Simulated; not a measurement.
# Te2Se2Er2, RPBE: a self-consistent calculation at fixed positions

Program: an electronic-structure code (development build), plane waves with its own PAW datasets. The cell is a known structure type with other elements put in, then strained and with its atoms displaced. It was generated, and needn't be a real material.

## Input

Lengths are in Å, energies in eV and positions fractional. Keys for the starting density, mixing and convergence are left out.

```yaml
crystal:
  lattice:
    - [4.218656, 0.067942, -0.047468]
    - [0.067942, 4.28785, 0.09735]
    - [-0.086335, 0.17706, 8.093267]
  atoms:
    - { symbol: Te, position: [0.778497, 0.268416, 0.008845] }
    - { symbol: Te, position: [0.241923, 0.79217, 0.044489] }
    - { symbol: Se, position: [0.252309, 0.296926, 0.664658] }
    - { symbol: Se, position: [0.715825, 0.698792, 0.354004] }
    - { symbol: Er, position: [0.22875, 0.178364, 0.259009] }
    - { symbol: Er, position: [0.684162, 0.749517, 0.7796] }
kpoints:
  mp_grid: { grid: [4, 4, 3], shift: [0.0, 0.0, 0.0] }
magnetization:
  spin_polarized: false
scf:
  occupations: { method: fermi_dirac }
  lower_state_search: "off"
hamiltonian:
  pseudopotentials: { kind: paw }
  xc: rpbe
basis:
  ecutwfc: 420
```

## Result

- Free energy: -49126.6937 eV per cell, -8187.7823 eV per atom (its zero depends on the PAW datasets)
- Energy extrapolated to zero smearing: -49126.1909 eV per cell
- Valence electrons: 108
- k-points at the start of the run: 26
- Spin: not polarised

Electrons near each atom are the smooth valence density's integral over a sphere (radii in Å: Te 1.40, Se 1.40, Er 1.40). The spheres may overlap, only waves up to 11 Å⁻¹ are summed, and the values aren't ionic charges.

| Atom | Electrons |
|---|---|
| Te 1 | 14.37 |
| Te 2 | 14.44 |
| Se 3 | 14.97 |
| Se 4 | 14.97 |
| Er 5 | 20.30 |
| Er 6 | 20.09 |

Long-wave Fourier components of the smooth valence density, as its integral over the cell times exp(-iG·r), in electrons:

| h k l | d, Å | Re | Im |
|---|---|---|---|
| 0 0 1 | 8.085 | 14.4 | -4.18 |
| 0 1 0 | 4.283 | 1.35 | 1.24 |
| 1 0 0 | 4.216 | -4.93 | -1.82 |
| 0 0 2 | 4.043 | -20.9 | 1.78 |
| 0 1 1 | 3.857 | -3.79 | -6.00 |
| 1 0 -1 | 3.774 | 16.2 | 10.0 |
| 0 1 -1 | 3.716 | 14.4 | 10.1 |
| 1 0 1 | 3.704 | -10.4 | -4.12 |
| 1 1 0 | 3.055 | -27.2 | -21.2 |
| 0 1 2 | 3.008 | -22.3 | -0.91 |
| 1 -1 0 | 2.957 | 29.8 | 0.77 |
| 1 0 -2 | 2.952 | 33.1 | 10.1 |
| 1 0 2 | 2.885 | -20.4 | 1.06 |
| 0 1 -2 | 2.876 | 16.1 | 1.33 |

This state isn't known to be the ground state.
